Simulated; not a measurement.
# RuNaO2, RPBE +U: a self-consistent calculation at fixed positions

Program: an electronic-structure code (development build), plane waves with its own PAW datasets. The cell is strained, with displaced atoms. It was generated, and needn't be a real material.

## Input

Lengths are in Å, energies in eV and positions fractional. Keys for the starting density, mixing and convergence are left out.

```yaml
crystal:
  lattice:
    - [1.53923, 2.644817, 0.02108]
    - [-1.516843, 2.631892, 0.028712]
    - [-0.021362, -1.70654, 5.565007]
  atoms:
    - { symbol: Ru, position: [0.500323, 0.498431, 0.496904] }
    - { symbol: Na, position: [0.964764, 0.00908, 0.99501] }
    - { symbol: O, position: [0.254075, 0.242236, 0.725271] }
    - { symbol: O, position: [0.801813, 0.72684, 0.303619] }
kpoints:
  mp_grid: { grid: [7, 7, 3], shift: [0.5, 0.0, 0.0] }
magnetization:
  spin_polarized: true
scf:
  occupations: { method: fermi_dirac }
hamiltonian:
  pseudopotentials: { kind: paw }
  xc: rpbe
  hubbard:
    projectors: all-electron-ortho-atomic
    sites: [{ species: Ru, l: d, u_eff: 1.51 }]
    double_counting: amf
basis:
  ecutwfc: 420
```

## Result

- Free energy: -8513.0086 eV per cell, -2128.2522 eV per atom (its zero depends on the PAW datasets)
- Energy extrapolated to zero smearing: -8512.9935 eV per cell
- Valence electrons: 37
- k-points at the start of the run: 74
- Spin: collinear
- Total spin moment of the cell: about 1.0 μB

Electrons near each atom are the smooth valence density's integral over a sphere (radii in Å: Ru 1.40, Na 1.40, O 0.95). The spheres may overlap, only waves up to 11 Å⁻¹ are summed, and the values aren't ionic charges. The spin moments are the program's own, from other spheres that don't overlap.

| Atom | Electrons | Spin moment, μB |
|---|---|---|
| Ru 1 | 15.28 | 0.61 |
| Na 2 | 8.48 | 0.00 |
| O 3 | 5.66 | 0.08 |
| O 4 | 5.72 | 0.07 |

Eigenvalues of the Hubbard occupation matrices (spin up; spin down):

- Ru 1 4d: 0.36 0.36 0.99 0.99 0.99; 0.35 0.36 0.39 0.88 0.91

Long-wave Fourier components of the smooth valence density, as the integral over the cell of the density times exp(-iG·r), in electrons:

| h k l | d, Å | Re | Im |
|---|---|---|---|
| 0 0 1 | 5.581 | -8.24 | 0.28 |
| 0 0 2 | 2.790 | 7.95 | 2.14 |
| 1 0 0 | 2.623 | -1.04 | 1.19 |
| 0 1 0 | 2.608 | -2.44 | -0.50 |
| 1 1 -1 | 2.598 | -0.94 | 0.95 |
| 1 1 0 | 2.530 | 6.36 | 1.70 |
| 1 0 -1 | 2.526 | 6.32 | 1.66 |
| 0 1 -1 | 2.503 | 6.74 | -2.03 |
| 1 0 1 | 2.247 | 18.7 | -0.12 |
| 0 1 1 | 2.244 | 19.5 | 0.10 |
| 1 1 -2 | 2.213 | 18.8 | 1.02 |
| 1 1 1 | 2.091 | 1.16 | 0.54 |
| 1 0 -2 | 2.075 | 1.22 | 1.14 |
| 0 1 -2 | 2.057 | 2.30 | 0.40 |

This state isn't known to be the ground state.
